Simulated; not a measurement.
# GdHg, PBE: a self-consistent calculation at fixed positions

Program: an electronic-structure code (development build), plane waves with its own PAW datasets. The cell matches entry 1523855 of the Crystallography Open Database, at 0.999 times its volume per atom.

## Input

Lengths are in Å, energies in eV and positions fractional. Keys for the starting density, mixing and convergence are left out.

```yaml
crystal:
  lattice:
    - [3.717124, 0.0, 0.0]
    - [0.0, 3.717124, 0.0]
    - [0.0, 0.0, 3.717124]
  atoms:
    - { symbol: Gd, position: [0.0, 0.0, 0.0] }
    - { symbol: Hg, position: [0.5, 0.5, 0.5] }
kpoints:
  mp_grid: { grid: [5, 5, 5], shift: [0.5, 0.5, 0.5] }
magnetization:
  spin_polarized: false
scf:
  occupations: { method: gaussian, width: 0.1274 }
  lower_state_search: "off"
hamiltonian:
  pseudopotentials: { kind: paw }
  xc: pbe
basis:
  ecutwfc: 420
```

## Result

- Free energy: -23139.4805 eV per cell, -11569.7402 eV per atom (its zero depends on the PAW datasets)
- Energy extrapolated to zero smearing: -23139.3519 eV per cell
- Valence electrons: 38
- k-points at the start of the run: 10
- Spin: not polarised

Electrons near each atom are the smooth valence density's integral over a sphere (radii in Å: Gd 1.40, Hg 1.40). The spheres may overlap, only waves up to 11 Å⁻¹ are summed, and the values aren't ionic charges.

| Atom | Electrons |
|---|---|
| Gd 1 | 15.85 |
| Hg 2 | 18.69 |

Long-wave Fourier components of the smooth valence density, as its integral over the cell times exp(-iG·r), in electrons:

| h k l | d, Å | Re | Im |
|---|---|---|---|
| 0 0 1 | 3.717 | -2.26 | 0.00 |
| 0 1 0 | 3.717 | -2.26 | 0.00 |
| 1 0 0 | 3.717 | -2.26 | 0.00 |
| 0 1 1 | 2.628 | 20.3 | 0.00 |
| 0 1 -1 | 2.628 | 20.3 | 0.00 |
| 1 0 1 | 2.628 | 20.3 | 0.00 |
| 1 0 -1 | 2.628 | 20.3 | 0.00 |
| 1 1 0 | 2.628 | 20.3 | 0.00 |
| 1 -1 0 | 2.628 | 20.3 | 0.00 |
| 1 1 1 | 2.146 | -1.10 | 0.00 |
| 1 1 -1 | 2.146 | -1.10 | 0.00 |
| 1 -1 1 | 2.146 | -1.10 | 0.00 |
| 1 -1 -1 | 2.146 | -1.10 | 0.00 |
| 0 0 2 | 1.859 | 12.7 | 0.00 |

A later search on this cell and these settings reached a state 4.0 meV per atom lower, so the state above isn't the ground state.
